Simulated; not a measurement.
# HgAs2O6, a composed functional: a self-consistent calculation at fixed positions

Program: an electronic-structure code (development build), plane waves with its own PAW datasets. The cell is strained, with displaced atoms. It was generated, and needn't be a real material.

## Input

Lengths are in Å, energies in eV and positions fractional. Keys for the starting density, mixing and convergence are left out.

```yaml
crystal:
  lattice:
    - [4.91148, 0.039378, -0.054454]
    - [-2.421638, 4.324636, 0.048724]
    - [-0.055971, 0.025513, 5.091378]
  atoms:
    - { symbol: Hg, position: [0.999817, 0.013684, 0.973034] }
    - { symbol: As, position: [0.369412, 0.700194, 0.514966] }
    - { symbol: As, position: [0.685656, 0.34263, 0.515208] }
    - { symbol: O, position: [0.424354, 0.973471, 0.304795] }
    - { symbol: O, position: [0.998814, 0.385256, 0.327903] }
    - { symbol: O, position: [0.584818, 0.574731, 0.319538] }
    - { symbol: O, position: [0.961041, 0.591042, 0.706917] }
    - { symbol: O, position: [0.625374, 0.982967, 0.697625] }
    - { symbol: O, position: [0.356054, 0.358704, 0.721443] }
kpoints:
  mp_grid: { grid: [4, 4, 4], shift: [0.5, 0.5, 0.0] }
magnetization:
  spin_polarized: false
scf:
  occupations: { method: gaussian, width: 0.037 }
  lower_state_search: "off"
hamiltonian:
  pseudopotentials: { kind: paw }
  xc: { exchange: r2scan, correlation: pbesol }
basis:
  ecutwfc: 500
```

## Result

- Free energy: -26994.5058 eV per cell, -2999.3895 eV per atom (its zero depends on the PAW datasets)
- Energy extrapolated to zero smearing: -26994.5058 eV per cell
- Valence electrons: 86
- k-points at the start of the run: 32
- Spin: not polarised

Electrons near each atom are the smooth valence density's integral over a sphere (radii in Å: Hg 1.40, As 1.40, O 0.95). The spheres may overlap, only waves up to 11 Å⁻¹ are summed, and the values aren't ionic charges.

| Atom | Electrons |
|---|---|
| Hg 1 | 18.30 |
| As 2 | 16.73 |
| As 3 | 16.65 |
| O 4 | 5.93 |
| O 5 | 5.82 |
| O 6 | 5.90 |
| O 7 | 5.91 |
| O 8 | 5.98 |
| O 9 | 5.73 |

Long-wave Fourier components of the smooth valence density, as the integral over the cell of the density times exp(-iG·r), in electrons:

| h k l | d, Å | Re | Im |
|---|---|---|---|
| 0 0 1 | 5.090 | -19.3 | 5.95 |
| 0 1 0 | 4.344 | -0.61 | -0.90 |
| 1 0 0 | 4.304 | -2.79 | 3.37 |
| 1 -1 0 | 4.245 | -2.03 | 3.66 |
| 0 1 1 | 3.321 | 24.6 | -0.56 |
| 1 0 -1 | 3.310 | 26.2 | -6.03 |
| 1 -1 -1 | 3.300 | 25.3 | -3.54 |
| 0 1 -1 | 3.288 | 23.1 | -3.82 |
| 1 0 1 | 3.264 | 24.6 | 0.15 |
| 1 -1 1 | 3.222 | 26.2 | 2.68 |
| 0 0 2 | 2.545 | 9.37 | 3.32 |
| 1 1 0 | 2.512 | 15.2 | -6.89 |
| 1 -2 0 | 2.477 | 16.4 | 7.66 |
| 2 -1 0 | 2.455 | 18.9 | -5.57 |

This state isn't known to be the ground state.
